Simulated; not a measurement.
# CaMg2PSb, r2SCAN with spin-orbit coupling: a self-consistent calculation at fixed positions

Program: an electronic-structure code (development build), plane waves with its own PAW datasets. The cell is a crystal's, with a point defect. It was generated, and needn't be a real material.

## Input

Lengths are in Å, energies in eV and positions fractional. Keys for the starting density, mixing and convergence are left out.

```yaml
crystal:
  lattice:
    - [4.651466, 0.07886, -0.036272]
    - [-2.257438, 3.801532, 0.0573]
    - [-0.059, 0.073561, 7.150008]
  atoms:
    - { symbol: Ca, position: [0.020056, 0.088332, 0.04504] }
    - { symbol: Mg, position: [0.277018, 0.676796, 0.648062] }
    - { symbol: Mg, position: [0.687142, 0.332064, 0.353729] }
    - { symbol: P, position: [0.344369, 0.682878, 0.249878] }
    - { symbol: Sb, position: [0.665765, 0.360329, 0.773298] }
kpoints:
  mp_grid: { grid: [5, 5, 3], shift: [0.0, 0.5, 0.5] }
magnetization:
  noncollinear: true
  spin_orbit: true
scf:
  occupations: { method: fermi_dirac }
hamiltonian:
  pseudopotentials: { kind: paw_fr }
  xc: r2scan
basis:
  ecutwfc: 500
```

## Result

- Free energy: -12925.3431 eV per cell, -2585.0686 eV per atom (its zero depends on the PAW datasets)
- Energy extrapolated to zero smearing: -12925.3429 eV per cell
- Valence electrons: 50
- k-points at the start of the run: 38
- Spin: spinor wavefunctions, with every site's spin moment under 0.01 μB

Electrons near each atom are the smooth valence density's integral over a sphere (radii in Å: Ca 1.40, Mg 1.40, P 1.39, Sb 1.40). The spheres may overlap, only waves up to 11 Å⁻¹ are summed, and the values aren't ionic charges.

| Atom | Electrons |
|---|---|
| Ca 1 | 8.41 |
| Mg 2 | 8.93 |
| Mg 3 | 8.83 |
| P 4 | 4.49 |
| Sb 5 | 13.34 |

Long-wave Fourier components of the smooth valence density, as its integral over the cell times exp(-iG·r), in electrons:

| h k l | d, Å | Re | Im |
|---|---|---|---|
| 0 0 1 | 7.148 | -0.68 | 6.81 |
| 1 0 0 | 4.040 | -4.88 | 5.66 |
| 1 -1 0 | 3.916 | -10.3 | -6.46 |
| 0 1 0 | 3.839 | -9.67 | -8.95 |
| 0 0 2 | 3.574 | -11.2 | -0.44 |
| 1 0 -1 | 3.522 | 7.34 | 4.82 |
| 1 0 1 | 3.512 | 8.23 | -3.39 |
| 1 -1 -1 | 3.471 | 7.43 | 6.98 |
| 0 1 1 | 3.412 | 6.60 | -10.8 |
| 1 -1 1 | 3.400 | 15.0 | -2.78 |
| 0 1 -1 | 3.353 | 10.0 | 2.16 |
| 1 0 -2 | 2.681 | 24.5 | -0.46 |
| 1 -1 -2 | 2.673 | -2.35 | 10.2 |
| 1 0 2 | 2.672 | -4.79 | -11.1 |

This state isn't known to be the ground state.
